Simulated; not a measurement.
# KRh2As2, r2SCAN: a self-consistent calculation at fixed positions

Program: an electronic-structure code (development build), plane waves with its own PAW datasets. The cell is a known structure type with other elements put in, at an estimated volume. It was generated, and needn't be a real material.

## Input

Lengths are in Å, energies in eV and positions fractional. Keys for the starting density, mixing and convergence are left out.

```yaml
crystal:
  lattice:
    - [0.0, 3.977688, 0.0]
    - [3.977688, 0.0, 0.0]
    - [1.988844, 1.988844, -6.649622]
  atoms:
    - { symbol: K, position: [0.0, 0.0, 0.0] }
    - { symbol: Rh, position: [0.75, 0.25, 0.5] }
    - { symbol: Rh, position: [0.25, 0.75, 0.5] }
    - { symbol: As, position: [0.36, 0.36, 0.28] }
    - { symbol: As, position: [0.64, 0.64, 0.72] }
kpoints:
  mp_grid: { grid: [5, 5, 3], shift: [0.5, 0.5, 0.0] }
magnetization:
  spin_polarized: false
scf:
  occupations: { method: fermi_dirac }
  lower_state_search: "off"
hamiltonian:
  pseudopotentials: { kind: paw }
  xc: r2scan
basis:
  ecutwfc: 500
```

## Result

- Free energy: -24105.6428 eV per cell, -4821.1286 eV per atom (its zero depends on the PAW datasets)
- Energy extrapolated to zero smearing: -24105.6200 eV per cell
- Valence electrons: 73
- k-points at the start of the run: 24
- Spin: not polarised

Electrons near each atom are the smooth valence density's integral over a sphere (radii in Å: K 1.40, Rh 1.40, As 1.40). The spheres may overlap, only waves up to 11 Å⁻¹ are summed, and the values aren't ionic charges.

| Atom | Electrons |
|---|---|
| K 1 | 7.86 |
| Rh 2 | 16.42 |
| Rh 3 | 16.42 |
| As 4 | 14.29 |
| As 5 | 14.29 |

Long-wave Fourier components of the smooth valence density, as its integral over the cell times exp(-iG·r), in electrons:

| h k l | d, Å | Re | Im |
|---|---|---|---|
| 0 0 1 | 6.650 | -28.1 | 0.00 |
| 0 1 0 | 3.811 | -8.63 | 0.00 |
| 0 1 1 | 3.811 | -8.63 | 0.00 |
| 1 0 0 | 3.811 | -8.63 | 0.00 |
| 1 0 1 | 3.811 | -8.63 | 0.00 |
| 0 0 2 | 3.325 | 8.58 | 0.00 |
| 0 1 2 | 2.961 | 22.3 | 0.00 |
| 0 1 -1 | 2.961 | 22.3 | 0.00 |
| 1 0 2 | 2.961 | 22.3 | 0.00 |
| 1 0 -1 | 2.961 | 22.3 | 0.00 |
| 1 1 1 | 2.813 | 3.77 | 0.00 |
| 1 -1 0 | 2.813 | 3.77 | 0.00 |
| 1 1 0 | 2.590 | 19.6 | 0.00 |
| 1 1 2 | 2.590 | 19.6 | 0.00 |

This state isn't known to be the ground state.
